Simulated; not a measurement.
# Pt3SmAl2Se4CrNb2, r2SCAN: a self-consistent calculation at fixed positions

Program: an electronic-structure code (development build), plane waves with its own PAW datasets. The cell is a stack of two films. It was generated, and needn't be a real material.

## Input

Lengths are in Å, energies in eV and positions fractional. Keys for the starting density, mixing and convergence are left out.

```yaml
crystal:
  lattice:
    - [3.838829, 0.034041, -0.012286]
    - [-0.054362, -6.107516, -0.109782]
    - [-0.039666, 0.221952, 11.914983]
  atoms:
    - { symbol: Pt, position: [0.768227, 0.042483, 0.140304] }
    - { symbol: Pt, position: [0.745954, 0.552949, 0.116934] }
    - { symbol: Pt, position: [0.763409, 0.313064, 0.325488] }
    - { symbol: Sm, position: [0.326154, 0.840817, 0.327772] }
    - { symbol: Al, position: [0.205448, 0.797653, 0.061068] }
    - { symbol: Al, position: [0.240517, 0.311282, 0.193226] }
    - { symbol: Se, position: [0.492643, 0.145671, 0.770565] }
    - { symbol: Se, position: [0.580213, 0.466, 0.503817] }
    - { symbol: Cr, position: [0.973873, 0.326152, 0.65067] }
    - { symbol: Se, position: [0.96536, 0.941367, 0.548496] }
    - { symbol: Se, position: [0.976836, 0.662081, 0.723896] }
    - { symbol: Nb, position: [0.006383, 0.406597, 0.900135] }
    - { symbol: Nb, position: [0.487444, 0.754244, 0.899589] }
kpoints:
  mp_grid: { grid: [5, 3, 2], shift: [0.5, 0.5, 0.0] }
magnetization:
  spin_polarized: false
scf:
  occupations: { method: gaussian, width: 0.0354 }
  lower_state_search: standard
hamiltonian:
  pseudopotentials: { kind: paw }
  xc: r2scan
basis:
  ecutwfc: 500
```

## Result

- Free energy: -81370.8561 eV per cell, -6259.2966 eV per atom (its zero depends on the PAW datasets)
- Valence electrons: 180
- Spin: not polarised

Electrons near each atom are the smooth valence density's integral over a sphere (radii in Å: Pt 1.40, Sm 1.40, Al 1.40, Se 1.40, Cr 1.40, Nb 1.40). The spheres may overlap, only waves up to 11 Å⁻¹ are summed, and the values aren't ionic charges.

| Atom | Electrons |
|---|---|
| Pt 1 | 17.08 |
| Pt 2 | 17.08 |
| Pt 3 | 17.09 |
| Sm 4 | 13.59 |
| Al 5 | 2.77 |
| Al 6 | 2.43 |
| Se 7 | 15.03 |
| Se 8 | 15.07 |
| Cr 9 | 13.39 |
| Se 10 | 14.91 |
| Se 11 | 15.23 |
| Nb 12 | 11.08 |
| Nb 13 | 11.34 |

Long-wave Fourier components of the smooth valence density, as its integral over the cell times exp(-iG·r), in electrons:

| h k l | d, Å | Re | Im |
|---|---|---|---|
| 0 0 1 | 11.909 | -6.50 | 3.86 |
| 0 1 0 | 6.104 | -12.6 | -5.50 |
| 0 0 2 | 5.954 | -16.5 | -11.3 |
| 0 1 -1 | 5.514 | -1.71 | 15.4 |
| 0 1 1 | 5.353 | -1.75 | 1.76 |
| 0 1 -2 | 4.343 | -7.04 | 14.2 |
| 0 1 2 | 4.186 | -9.02 | 6.53 |
| 0 0 3 | 3.970 | -10.5 | -6.54 |
| 1 0 0 | 3.838 | 9.36 | 38.4 |
| 1 0 -1 | 3.661 | -25.0 | -9.34 |
| 1 0 1 | 3.646 | 9.79 | 17.7 |
| 0 1 -3 | 3.385 | -5.74 | -5.62 |
| 1 -1 0 | 3.276 | -22.1 | -13.7 |
| 0 1 3 | 3.273 | -6.18 | -0.47 |

This state isn't known to be the ground state.
